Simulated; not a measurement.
# Ca2I4, PBE: a self-consistent calculation at fixed positions

Program: an electronic-structure code (development build), plane waves with its own PAW datasets. The cell is a known structure type with other elements put in, at an estimated volume. It was generated, and needn't be a real material.

## Input

Lengths are in Å, energies in eV and positions fractional. Keys for the starting density, mixing and convergence are left out.

```yaml
crystal:
  lattice:
    - [5.010762, 0.0, 0.0]
    - [2.505381, -9.104608, 0.0]
    - [0.0, 0.0, -4.92083]
  atoms:
    - { symbol: Ca, position: [0.0974, 0.8052, 0.75] }
    - { symbol: Ca, position: [0.9026, 0.1948, 0.25] }
    - { symbol: I, position: [0.4342, 0.1316, 0.75] }
    - { symbol: I, position: [0.5658, 0.8684, 0.25] }
    - { symbol: I, position: [0.7449, 0.5102, 0.75] }
    - { symbol: I, position: [0.2551, 0.4898, 0.25] }
kpoints:
  mp_grid: { grid: [4, 2, 4], shift: [0.0, 0.0, 0.0] }
magnetization:
  spin_polarized: false
scf:
  occupations: { method: fermi_dirac }
  lower_state_search: "off"
hamiltonian:
  pseudopotentials: { kind: paw }
  xc: pbe
total_charge: -2
basis:
  ecutwfc: 420
```

## Result

- Free energy: -33674.7459 eV per cell, -5612.4577 eV per atom (its zero depends on the PAW datasets)
- Energy extrapolated to zero smearing: -33674.6762 eV per cell
- Valence electrons: 90
- k-points at the start of the run: 18
- Spin: not polarised

Electrons near each atom are the smooth valence density's integral over a sphere (radii in Å: Ca 1.40, I 1.40). The spheres may overlap, only waves up to 11 Å⁻¹ are summed, and the values aren't ionic charges.

| Atom | Electrons |
|---|---|
| Ca 1 | 8.36 |
| Ca 2 | 8.36 |
| I 3 | 15.20 |
| I 4 | 15.20 |
| I 5 | 15.23 |
| I 6 | 15.23 |

Long-wave Fourier components of the smooth valence density, as its integral over the cell times exp(-iG·r), in electrons:

| h k l | d, Å | Re | Im |
|---|---|---|---|
| 0 1 0 | 9.105 | -4.12 | 0.00 |
| 1 0 0 | 4.831 | -13.5 | 0.00 |
| 1 1 0 | 4.831 | -13.5 | 0.00 |
| 0 2 0 | 4.552 | 13.4 | 0.00 |
| 0 1 1 | 4.329 | 4.24 | 0.00 |
| 0 1 -1 | 4.329 | -4.24 | 0.00 |
| 1 2 0 | 3.864 | -8.82 | 0.00 |
| 1 -1 0 | 3.864 | -8.82 | 0.00 |
| 1 0 1 | 3.447 | -6.52 | 0.00 |
| 1 0 -1 | 3.447 | 6.52 | 0.00 |
| 1 1 1 | 3.447 | 6.52 | 0.00 |
| 1 1 -1 | 3.447 | -6.52 | 0.00 |
| 0 2 1 | 3.342 | 17.3 | 0.00 |
| 0 2 -1 | 3.342 | -17.3 | 0.00 |

This state isn't known to be the ground state.
